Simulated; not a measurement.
# In4Sr2As4, a composed functional: a self-consistent calculation at fixed positions

Program: an electronic-structure code (development build), plane waves with its own PAW datasets. The cell matches entry 7707646 of the Crystallography Open Database, at 0.988 times its volume per atom.

## Input

Lengths are in Å, energies in eV and positions fractional. Keys for the starting density, mixing and convergence are left out.

```yaml
crystal:
  lattice:
    - [2.10259, 3.641791, 0.0]
    - [-2.10259, 3.641791, 0.0]
    - [0.0, 0.0, 18.037]
  atoms:
    - { symbol: In, position: [0.33333, 0.33334, 0.1736] }
    - { symbol: In, position: [0.66667, 0.66666, 0.6736] }
    - { symbol: In, position: [0.33333, 0.33334, 0.3264] }
    - { symbol: In, position: [0.66667, 0.66666, 0.8264] }
    - { symbol: Sr, position: [0.0, 0.0, 0.0] }
    - { symbol: Sr, position: [0.0, 0.0, 0.5] }
    - { symbol: As, position: [0.33333, 0.33334, 0.60916] }
    - { symbol: As, position: [0.66667, 0.66666, 0.10916] }
    - { symbol: As, position: [0.33333, 0.33334, 0.89084] }
    - { symbol: As, position: [0.66667, 0.66666, 0.39084] }
kpoints:
  mp_grid: { grid: [5, 5, 1], shift: [0.0, 0.0, 0.5] }
magnetization:
  spin_polarized: false
scf:
  occupations: { method: fermi_dirac }
  lower_state_search: "off"
hamiltonian:
  pseudopotentials: { kind: paw }
  xc:
    exchange: { pbe: { weight: 1.0, kappa: 0.465, mu: 0.1608 } }
    correlation: lyp
basis:
  ecutwfc: 420
```

## Result

- Free energy: -48454.5631 eV per cell, -4845.4563 eV per atom (its zero depends on the PAW datasets)
- Energy extrapolated to zero smearing: -48454.5628 eV per cell
- Valence electrons: 132
- k-points at the start of the run: 5
- Spin: not polarised

Electrons near each atom are the smooth valence density's integral over a sphere (radii in Å: In 1.40, Sr 1.40, As 1.40). The spheres may overlap, only waves up to 11 Å⁻¹ are summed, and the values aren't ionic charges.

| Atom | Electrons |
|---|---|
| In 1 | 11.52 |
| In 2 | 11.52 |
| In 3 | 11.52 |
| In 4 | 11.52 |
| Sr 5 | 8.08 |
| Sr 6 | 8.08 |
| As 7 | 14.19 |
| As 8 | 14.19 |
| As 9 | 14.19 |
| As 10 | 14.19 |

Long-wave Fourier components of the smooth valence density, as its integral over the cell times exp(-iG·r), in electrons:

| h k l | d, Å | Re | Im |
|---|---|---|---|
| 0 0 2 | 9.018 | 1.41 | 0.00 |
| 0 0 4 | 4.509 | -45.7 | 0.00 |
| 0 1 0 | 3.642 | -29.1 | 0.00 |
| 1 0 0 | 3.642 | -29.1 | 0.00 |
| 1 1 0 | 3.642 | -29.1 | 0.00 |
| 0 1 1 | 3.570 | -1.92 | 0.00 |
| 0 1 -1 | 3.570 | 1.92 | 0.00 |
| 1 0 1 | 3.570 | -1.92 | 0.00 |
| 1 0 -1 | 3.570 | 1.92 | 0.00 |
| 1 1 1 | 3.570 | 1.92 | 0.00 |
| 1 1 -1 | 3.570 | -1.92 | 0.00 |
| 0 1 2 | 3.377 | 15.8 | 0.00 |
| 0 1 -2 | 3.377 | 15.8 | 0.00 |
| 1 0 2 | 3.377 | 15.8 | 0.00 |

This state isn't known to be the ground state.
